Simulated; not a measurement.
# H4Hf2, a composed functional: a self-consistent calculation at fixed positions

Program: an electronic-structure code (development build), plane waves with its own PAW datasets. The cell is strained, with displaced atoms. It was generated, and needn't be a real material.

## Input

Lengths are in Å, energies in eV and positions fractional. Keys for the starting density, mixing and convergence are left out.

```yaml
crystal:
  lattice:
    - [0.001448, 3.46252, 4.331957]
    - [1.73704, -1.732861, 2.167833]
    - [1.724216, 1.727173, -2.162142]
  atoms:
    - { symbol: H, position: [0.390942, 0.856783, 0.134455] }
    - { symbol: H, position: [0.879458, 0.39652, 0.635105] }
    - { symbol: H, position: [0.114772, 0.615228, 0.347465] }
    - { symbol: H, position: [0.61296, 0.143485, 0.863406] }
    - { symbol: Hf, position: [0.001929, 0.974285, 0.96771] }
    - { symbol: Hf, position: [0.504875, 0.465601, 0.511523] }
kpoints:
  mp_grid: { grid: [4, 6, 6], shift: [0.0, 0.5, 0.0] }
magnetization:
  spin_polarized: false
scf:
  occupations: { method: fermi_dirac }
  lower_state_search: "off"
hamiltonian:
  pseudopotentials: { kind: paw }
  xc:
    exchange: { pbe: { weight: 1.0, kappa: 1.188, mu: 0.1105 } }
    correlation: pbesol
basis:
  ecutwfc: 420
```

## Result

- Free energy: -31227.5408 eV per cell, -5204.5901 eV per atom (its zero depends on the PAW datasets)
- Energy extrapolated to zero smearing: -31227.5199 eV per cell
- Valence electrons: 56
- k-points at the start of the run: 72
- Spin: not polarised

Electrons near each atom are the smooth valence density's integral over a sphere (radii in Å: H 0.66, Hf 1.40). The spheres may overlap, only waves up to 11 Å⁻¹ are summed, and the values aren't ionic charges.

| Atom | Electrons |
|---|---|
| H 1 | 0.73 |
| H 2 | 0.74 |
| H 3 | 0.73 |
| H 4 | 0.75 |
| Hf 5 | 24.18 |
| Hf 6 | 24.23 |

Long-wave Fourier components of the smooth valence density, as its integral over the cell times exp(-iG·r), in electrons:

| h k l | d, Å | Re | Im |
|---|---|---|---|
| 1 0 0 | 5.409 | -0.04 | 0.46 |
| 0 1 0 | 2.921 | -0.04 | -0.88 |
| 0 0 1 | 2.909 | -0.26 | 4.65 |
| 1 1 0 | 2.708 | 31.7 | 5.40 |
| 2 0 0 | 2.705 | 32.5 | -1.39 |
| 0 1 -1 | 2.703 | 31.2 | 3.93 |
| 1 0 -1 | 2.700 | 31.8 | -2.77 |
| 1 1 -1 | 2.664 | 0.61 | -4.89 |
| 1 -1 0 | 2.451 | 26.9 | -6.31 |
| 1 0 1 | 2.443 | 27.2 | 1.22 |
| 1 -1 1 | 2.229 | 0.86 | 4.72 |
| 2 1 -1 | 2.166 | 24.1 | 2.22 |
| 2 1 0 | 2.114 | -0.09 | -0.21 |
| 2 0 -1 | 2.110 | -0.23 | -3.01 |

This state isn't known to be the ground state.
